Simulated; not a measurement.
# H2Nb, a composed functional: a self-consistent calculation at fixed positions

Program: an electronic-structure code (development build), plane waves with its own PAW datasets. The cell is a crystal's, with a point defect. It was generated, and needn't be a real material.

## Input

Lengths are in Å, energies in eV and positions fractional. Keys for the starting density, mixing and convergence are left out.

```yaml
crystal:
  lattice:
    - [0.00507, 2.234881, 2.229067]
    - [2.222011, -0.009149, 2.243286]
    - [2.215556, 2.242646, -0.002695]
  atoms:
    - { symbol: H, position: [0.011104, 0.994704, 0.988814] }
    - { symbol: H, position: [0.240257, 0.26622, 0.243464] }
    - { symbol: Nb, position: [0.770347, 0.748197, 0.741455] }
kpoints:
  mp_grid: { grid: [7, 7, 7], shift: [0.5, 0.5, 0.5] }
magnetization:
  spin_polarized: false
scf:
  occupations: { method: fermi_dirac }
  lower_state_search: "off"
hamiltonian:
  pseudopotentials: { kind: paw }
  xc: { exchange: { b88: 0.22, pbe: 0.78 }, correlation: vwn5 }
basis:
  ecutwfc: 420
```

## Result

- Free energy: -4634.0331 eV per cell, -1544.6777 eV per atom (its zero depends on the PAW datasets)
- Energy extrapolated to zero smearing: -4634.0153 eV per cell
- Valence electrons: 15
- k-points at the start of the run: 172
- Spin: not polarised

Electrons near each atom are the smooth valence density's integral over a sphere (radii in Å: H 0.66, Nb 1.40). The spheres may overlap, only waves up to 11 Å⁻¹ are summed, and the values aren't ionic charges.

| Atom | Electrons |
|---|---|
| H 1 | 0.80 |
| H 2 | 0.67 |
| Nb 3 | 11.54 |

Long-wave Fourier components of the smooth valence density, as its integral over the cell times exp(-iG·r), in electrons:

| h k l | d, Å | Re | Im |
|---|---|---|---|
| 0 1 0 | 2.589 | 0.46 | 5.13 |
| 0 0 1 | 2.579 | 0.30 | 5.11 |
| 1 1 1 | 2.575 | 0.22 | -5.02 |
| 1 0 0 | 2.567 | 1.34 | 4.96 |
| 1 0 1 | 2.243 | -4.49 | 0.29 |
| 1 1 0 | 2.237 | -4.45 | 0.53 |
| 0 1 1 | 2.216 | -4.40 | -0.20 |
| 0 1 -1 | 1.590 | 2.82 | -0.15 |
| 1 2 1 | 1.579 | 2.77 | -0.11 |
| 2 1 1 | 1.578 | 2.72 | -0.39 |
| 1 -1 0 | 1.577 | 2.73 | -0.28 |
| 1 1 2 | 1.576 | 2.75 | 0.03 |
| 1 0 -1 | 1.571 | 2.68 | -0.41 |
| 1 -1 1 | 1.355 | 0.37 | 1.00 |

This state isn't known to be the ground state.
